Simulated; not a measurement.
# PdS6Ta2, PBE: a self-consistent calculation at fixed positions

Program: an electronic-structure code (development build), plane waves with its own PAW datasets. The cell is a crystal's, with a point defect. It was generated, and needn't be a real material.

## Input

Lengths are in Å, energies in eV and positions fractional. Keys for the starting density, mixing and convergence are left out.

```yaml
crystal:
  lattice:
    - [0.002436, 3.239189, 0.009279]
    - [5.889408, -1.615207, 0.085736]
    - [-1.708436, 1.592941, -9.130833]
  atoms:
    - { symbol: Pd, position: [0.043272, 0.814341, 0.768616] }
    - { symbol: S, position: [0.934003, 0.241829, 0.246752] }
    - { symbol: S, position: [0.982107, 0.931751, 0.004756] }
    - { symbol: S, position: [0.85032, 0.685956, 0.12025] }
    - { symbol: S, position: [0.232884, 0.324182, 0.911613] }
    - { symbol: Ta, position: [0.271405, 0.95414, 0.285827] }
    - { symbol: Ta, position: [0.682641, 0.111183, 0.721244] }
    - { symbol: S, position: [0.380579, 0.215129, 0.532488] }
    - { symbol: S, position: [0.592167, 0.782895, 0.446058] }
kpoints:
  mp_grid: { grid: [6, 3, 2], shift: [0.0, 0.0, 0.0] }
magnetization:
  spin_polarized: false
scf:
  occupations: { method: fermi_dirac }
  lower_state_search: "off"
hamiltonian:
  pseudopotentials: { kind: paw }
  xc: pbe
basis:
  ecutwfc: 420
```

## Result

- Free energy: -32251.5673 eV per cell, -3583.5075 eV per atom (its zero depends on the PAW datasets)
- Energy extrapolated to zero smearing: -32251.5168 eV per cell
- Valence electrons: 80
- k-points at the start of the run: 20
- Spin: not polarised

Electrons near each atom are the smooth valence density's integral over a sphere (radii in Å: Pd 1.40, S 1.32, Ta 1.40). The spheres may overlap, only waves up to 11 Å⁻¹ are summed, and the values aren't ionic charges.

| Atom | Electrons |
|---|---|
| Pd 1 | 17.56 |
| S 2 | 5.40 |
| S 3 | 5.73 |
| S 4 | 5.69 |
| S 5 | 5.33 |
| Ta 6 | 11.39 |
| Ta 7 | 11.25 |
| S 8 | 5.42 |
| S 9 | 5.31 |

Long-wave Fourier components of the smooth valence density, as its integral over the cell times exp(-iG·r), in electrons:

| h k l | d, Å | Re | Im |
|---|---|---|---|
| 0 0 1 | 9.108 | 0.83 | 9.82 |
| 0 1 0 | 5.774 | 26.8 | 7.95 |
| 0 1 -1 | 5.385 | -1.67 | -0.27 |
| 0 0 2 | 4.554 | -22.1 | 4.45 |
| 0 1 1 | 4.489 | -5.56 | 7.14 |
| 0 1 -2 | 3.982 | -11.8 | -8.34 |
| 0 1 2 | 3.273 | -16.4 | -3.76 |
| 1 0 0 | 3.105 | 10.5 | -3.38 |
| 1 -1 1 | 3.099 | 9.42 | -2.37 |
| 1 -1 0 | 3.049 | 0.51 | -13.7 |
| 1 0 1 | 3.045 | 5.82 | 6.23 |
| 0 0 3 | 3.036 | 0.32 | -9.15 |
| 0 1 -3 | 2.939 | -8.09 | 0.32 |
| 0 2 -1 | 2.925 | 1.80 | 12.3 |

This state isn't known to be the ground state.
